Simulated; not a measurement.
# Ti6C4Ga2, PBE: a self-consistent calculation at fixed positions

Program: an electronic-structure code (development build), plane waves with its own PAW datasets. The cell is a known structure type with other elements put in, then strained and with its atoms displaced. It was generated, and needn't be a real material.

## Input

Lengths are in Å, energies in eV and positions fractional. Keys for the starting density, mixing and convergence are left out.

```yaml
crystal:
  lattice:
    - [1.482388, 2.655502, -0.000603]
    - [-1.500762, 2.66611, -0.079643]
    - [0.481908, -0.282474, 18.641814]
  atoms:
    - { symbol: Ti, position: [0.989128, 0.004812, 0.995712] }
    - { symbol: Ti, position: [0.007978, 0.998549, 0.502675] }
    - { symbol: C, position: [0.307933, 0.330688, 0.573101] }
    - { symbol: C, position: [0.703857, 0.638775, 0.072029] }
    - { symbol: C, position: [0.357042, 0.300473, 0.926961] }
    - { symbol: C, position: [0.666934, 0.665541, 0.433112] }
    - { symbol: Ti, position: [0.329792, 0.325785, 0.13058] }
    - { symbol: Ti, position: [0.668926, 0.669571, 0.624818] }
    - { symbol: Ti, position: [0.322947, 0.327325, 0.373733] }
    - { symbol: Ti, position: [0.636029, 0.707865, 0.870649] }
    - { symbol: Ga, position: [0.037721, 0.008526, 0.250247] }
    - { symbol: Ga, position: [0.012913, 0.007748, 0.753889] }
kpoints:
  mp_grid: { grid: [7, 7, 1], shift: [0.5, 0.0, 0.5] }
magnetization:
  spin_polarized: false
scf:
  occupations: { method: fermi_dirac }
  lower_state_search: "off"
hamiltonian:
  pseudopotentials: { kind: paw }
  xc: pbe
basis:
  ecutwfc: 420
```

## Result

- Free energy: -23576.3409 eV per cell, -1964.6951 eV per atom (its zero depends on the PAW datasets)
- Energy extrapolated to zero smearing: -23576.2806 eV per cell
- Valence electrons: 114
- k-points at the start of the run: 25
- Spin: not polarised

Electrons near each atom are the smooth valence density's integral over a sphere (radii in Å: Ti 1.40, C 1.06, Ga 1.40). The spheres may overlap, only waves up to 11 Å⁻¹ are summed, and the values aren't ionic charges.

| Atom | Electrons |
|---|---|
| Ti 1 | 11.48 |
| Ti 2 | 11.60 |
| C 3 | 4.14 |
| C 4 | 3.97 |
| C 5 | 4.13 |
| C 6 | 4.03 |
| Ti 7 | 11.40 |
| Ti 8 | 11.62 |
| Ti 9 | 11.39 |
| Ti 10 | 11.61 |
| Ga 11 | 12.07 |
| Ga 12 | 12.05 |

Long-wave Fourier components of the smooth valence density, as its integral over the cell times exp(-iG·r), in electrons:

| h k l | d, Å | Re | Im |
|---|---|---|---|
| 0 0 1 | 18.616 | -0.23 | 0.54 |
| 0 0 2 | 9.308 | 5.69 | 0.73 |
| 0 0 3 | 6.205 | -2.34 | 1.93 |
| 0 0 4 | 4.654 | -0.01 | -0.73 |
| 0 0 5 | 3.723 | 2.53 | 1.83 |
| 0 0 6 | 3.103 | -9.58 | 2.28 |
| 1 1 0 | 2.660 | 10.3 | -4.07 |
| 0 0 7 | 2.659 | 0.14 | 0.85 |
| 1 1 -1 | 2.644 | -10.8 | 0.20 |
| 1 1 1 | 2.622 | 11.6 | 1.60 |
| 0 1 0 | 2.606 | 14.9 | -0.99 |
| 0 1 -1 | 2.603 | 15.1 | -1.67 |
| 1 0 0 | 2.594 | 12.5 | -3.26 |
| 1 0 1 | 2.579 | -14.5 | -0.01 |

This state isn't known to be the ground state.
